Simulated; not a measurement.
# GaSe, PBE: a self-consistent calculation at fixed positions

Program: an electronic-structure code (development build), plane waves with its own PAW datasets. The cell is a known structure type with other elements put in, at an estimated volume. It was generated, and needn't be a real material.

## Input

Lengths are in Å, energies in eV and positions fractional. Keys for the starting density, mixing and convergence are left out.

```yaml
crystal:
  lattice:
    - [0.0, 2.821435, 2.821435]
    - [2.821435, 0.0, 2.821435]
    - [2.821435, 2.821435, 0.0]
  atoms:
    - { symbol: Ga, position: [0.0, 0.0, 0.0] }
    - { symbol: Se, position: [0.25, 0.25, 0.25] }
kpoints:
  mp_grid: { grid: [6, 6, 6], shift: [0.0, 0.0, 0.0] }
magnetization:
  spin_polarized: false
scf:
  occupations: { method: fermi_dirac }
  lower_state_search: "off"
hamiltonian:
  pseudopotentials: { kind: paw }
  xc: pbe
basis:
  ecutwfc: 420
```

## Result

- Free energy: -9252.0675 eV per cell, -4626.0337 eV per atom (its zero depends on the PAW datasets)
- Energy extrapolated to zero smearing: -9252.0332 eV per cell
- Valence electrons: 29
- k-points at the start of the run: 16
- Spin: not polarised

Electrons near each atom are the smooth valence density's integral over a sphere (radii in Å: Ga 1.40, Se 1.40). The spheres may overlap, only waves up to 11 Å⁻¹ are summed, and the values aren't ionic charges.

| Atom | Electrons |
|---|---|
| Ga 1 | 12.12 |
| Se 2 | 15.16 |

Long-wave Fourier components of the smooth valence density, as its integral over the cell times exp(-iG·r), in electrons:

| h k l | d, Å | Re | Im |
|---|---|---|---|
| 0 0 1 | 3.258 | 9.44 | -11.4 |
| 0 1 0 | 3.258 | 9.44 | -11.4 |
| 1 0 0 | 3.258 | 9.44 | -11.4 |
| 1 1 1 | 3.258 | 9.44 | 11.4 |
| 0 1 1 | 2.821 | -1.67 | 0.00 |
| 1 0 1 | 2.821 | -1.67 | 0.00 |
| 1 1 0 | 2.821 | -1.67 | 0.00 |
| 0 1 -1 | 1.995 | 14.7 | 0.00 |
| 1 0 -1 | 1.995 | 14.7 | 0.00 |
| 1 1 2 | 1.995 | 14.7 | 0.00 |
| 1 2 1 | 1.995 | 14.7 | 0.00 |
| 1 -1 0 | 1.995 | 14.7 | 0.00 |
| 2 1 1 | 1.995 | 14.7 | 0.00 |
| 0 1 2 | 1.701 | 6.03 | 6.51 |

This state isn't known to be the ground state.
